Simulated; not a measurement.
# Cu2As2O6, r2SCAN: a self-consistent calculation at fixed positions

Program: an electronic-structure code (development build), plane waves with its own PAW datasets. The cell is a crystal's, with a point defect. It was generated, and needn't be a real material.

## Input

Lengths are in Å, energies in eV and positions fractional. Keys for the starting density, mixing and convergence are left out.

```yaml
crystal:
  lattice:
    - [3.604683, 4.193296, -0.055142]
    - [3.563927, -4.158344, 0.014542]
    - [1.723585, 0.046723, -4.522201]
  atoms:
    - { symbol: Cu, position: [0.314148, 0.682959, 0.504266] }
    - { symbol: Cu, position: [0.678366, 0.31002, 0.50766] }
    - { symbol: As, position: [0.201588, 0.200869, 0.095836] }
    - { symbol: As, position: [0.797175, 0.797757, 0.900754] }
    - { symbol: O, position: [0.001895, 0.999313, 0.002586] }
    - { symbol: O, position: [0.399502, 0.407036, 0.758981] }
    - { symbol: O, position: [0.599579, 0.605408, 0.236612] }
    - { symbol: O, position: [0.389216, 0.057226, 0.310192] }
    - { symbol: O, position: [0.941723, 0.607205, 0.698484] }
    - { symbol: O, position: [0.066392, 0.396195, 0.295643] }
kpoints:
  mp_grid: { grid: [4, 4, 4], shift: [0.0, 0.0, 0.0] }
magnetization:
  spin_polarized: false
scf:
  occupations: { method: fermi_dirac }
  lower_state_search: "off"
hamiltonian:
  pseudopotentials: { kind: paw }
  xc: r2scan
basis:
  ecutwfc: 500
```

## Result

- Free energy: -26395.8807 eV per cell, -2639.5881 eV per atom (its zero depends on the PAW datasets)
- Energy extrapolated to zero smearing: -26395.7966 eV per cell
- Valence electrons: 104
- k-points at the start of the run: 36
- Spin: not polarised

Electrons near each atom are the smooth valence density's integral over a sphere (radii in Å: Cu 1.40, As 1.40, O 0.95). The spheres may overlap, only waves up to 11 Å⁻¹ are summed, and the values aren't ionic charges.

| Atom | Electrons |
|---|---|
| Cu 1 | 18.90 |
| Cu 2 | 18.49 |
| As 3 | 16.25 |
| As 4 | 15.70 |
| O 5 | 6.00 |
| O 6 | 5.80 |
| O 7 | 5.80 |
| O 8 | 5.67 |
| O 9 | 5.71 |
| O 10 | 5.71 |

Long-wave Fourier components of the smooth valence density, as its integral over the cell times exp(-iG·r), in electrons:

| h k l | d, Å | Re | Im |
|---|---|---|---|
| 1 0 0 | 5.226 | -4.17 | -4.05 |
| 0 1 0 | 5.210 | -12.7 | -1.69 |
| 0 0 1 | 4.512 | -12.6 | -3.56 |
| 1 -1 0 | 4.175 | 9.06 | -4.06 |
| 1 0 1 | 4.053 | 8.12 | 4.71 |
| 0 1 1 | 3.988 | 9.23 | -4.15 |
| 1 1 0 | 3.342 | 6.96 | -0.06 |
| 1 1 1 | 3.320 | -54.4 | 4.16 |
| 1 -1 1 | 3.090 | 47.3 | 3.15 |
| 1 -1 -1 | 3.039 | 39.2 | 0.23 |
| 0 1 -1 | 3.029 | 32.7 | 5.19 |
| 1 0 -1 | 3.007 | 31.2 | -1.39 |
| 2 0 1 | 2.618 | -6.90 | -2.54 |
| 2 0 0 | 2.613 | -19.7 | 2.53 |

This state isn't known to be the ground state.
